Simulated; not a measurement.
# Pd2Mn5HfN2, PBE: a self-consistent calculation at fixed positions

Program: an electronic-structure code (development build), plane waves with its own PAW datasets. The cell is a crystal's, with a point defect. It was generated, and needn't be a real material.

## Input

Lengths are in Å, energies in eV and positions fractional. Keys for the starting density, mixing and convergence are left out.

```yaml
crystal:
  lattice:
    - [8.193896, 0.225554, -0.081357]
    - [0.112777, 3.996527, -0.02013]
    - [-0.040678, -0.02013, 4.148247]
  atoms:
    - { symbol: Pd, position: [0.994347, 0.975399, 0.056801] }
    - { symbol: Pd, position: [0.507193, 0.937851, 0.036124] }
    - { symbol: Mn, position: [0.998972, 0.489819, 0.510204] }
    - { symbol: Mn, position: [0.502599, 0.528972, 0.473228] }
    - { symbol: Mn, position: [0.231539, 0.9845, 0.528572] }
    - { symbol: Mn, position: [0.756962, 0.003698, 0.50062] }
    - { symbol: Mn, position: [0.259085, 0.513032, 0.980878] }
    - { symbol: Hf, position: [0.735802, 0.509704, 0.011348] }
    - { symbol: "N", position: [0.24297, 0.532684, 0.490934] }
    - { symbol: "N", position: [0.756683, 0.501592, 0.502878] }
kpoints:
  mp_grid: { grid: [3, 5, 4], shift: [0.0, 0.5, 0.0] }
magnetization:
  spin_polarized: false
scf:
  occupations: { method: fermi_dirac }
  lower_state_search: "off"
hamiltonian:
  pseudopotentials: { kind: paw }
  xc: pbe
basis:
  ecutwfc: 420
```

## Result

- Free energy: -49928.6205 eV per cell, -4992.8621 eV per atom (its zero depends on the PAW datasets)
- Energy extrapolated to zero smearing: -49928.3196 eV per cell
- Valence electrons: 147
- k-points at the start of the run: 31
- Spin: not polarised

Electrons near each atom are the smooth valence density's integral over a sphere (radii in Å: Pd 1.40, Mn 1.40, Hf 1.40, N 1.02). The spheres may overlap, only waves up to 11 Å⁻¹ are summed, and the values aren't ionic charges.

| Atom | Electrons |
|---|---|
| Pd 1 | 17.27 |
| Pd 2 | 17.40 |
| Mn 3 | 14.70 |
| Mn 4 | 14.61 |
| Mn 5 | 14.77 |
| Mn 6 | 14.81 |
| Mn 7 | 14.45 |
| Hf 8 | 24.41 |
| N 9 | 4.98 |
| N 10 | 5.15 |

Long-wave Fourier components of the smooth valence density, as its integral over the cell times exp(-iG·r), in electrons:

| h k l | d, Å | Re | Im |
|---|---|---|---|
| 1 0 0 | 8.183 | -0.30 | 11.9 |
| 0 0 1 | 4.147 | 3.45 | -7.36 |
| 2 0 0 | 4.092 | -11.7 | -4.54 |
| 0 1 0 | 3.992 | -13.1 | 12.9 |
| 1 0 -1 | 3.729 | -10.1 | 7.16 |
| 1 0 1 | 3.671 | -0.30 | 9.71 |
| 1 1 0 | 3.669 | 6.18 | -13.0 |
| 1 -1 0 | 3.512 | 2.99 | -1.19 |
| 2 0 -1 | 2.941 | 0.99 | 8.85 |
| 2 1 0 | 2.940 | 15.5 | 4.46 |
| 0 1 -1 | 2.889 | -1.89 | 8.33 |
| 2 0 1 | 2.885 | 0.91 | -9.70 |
| 0 1 1 | 2.863 | 1.58 | 1.83 |
| 2 -1 0 | 2.781 | 13.2 | -3.32 |

This state isn't known to be the ground state.
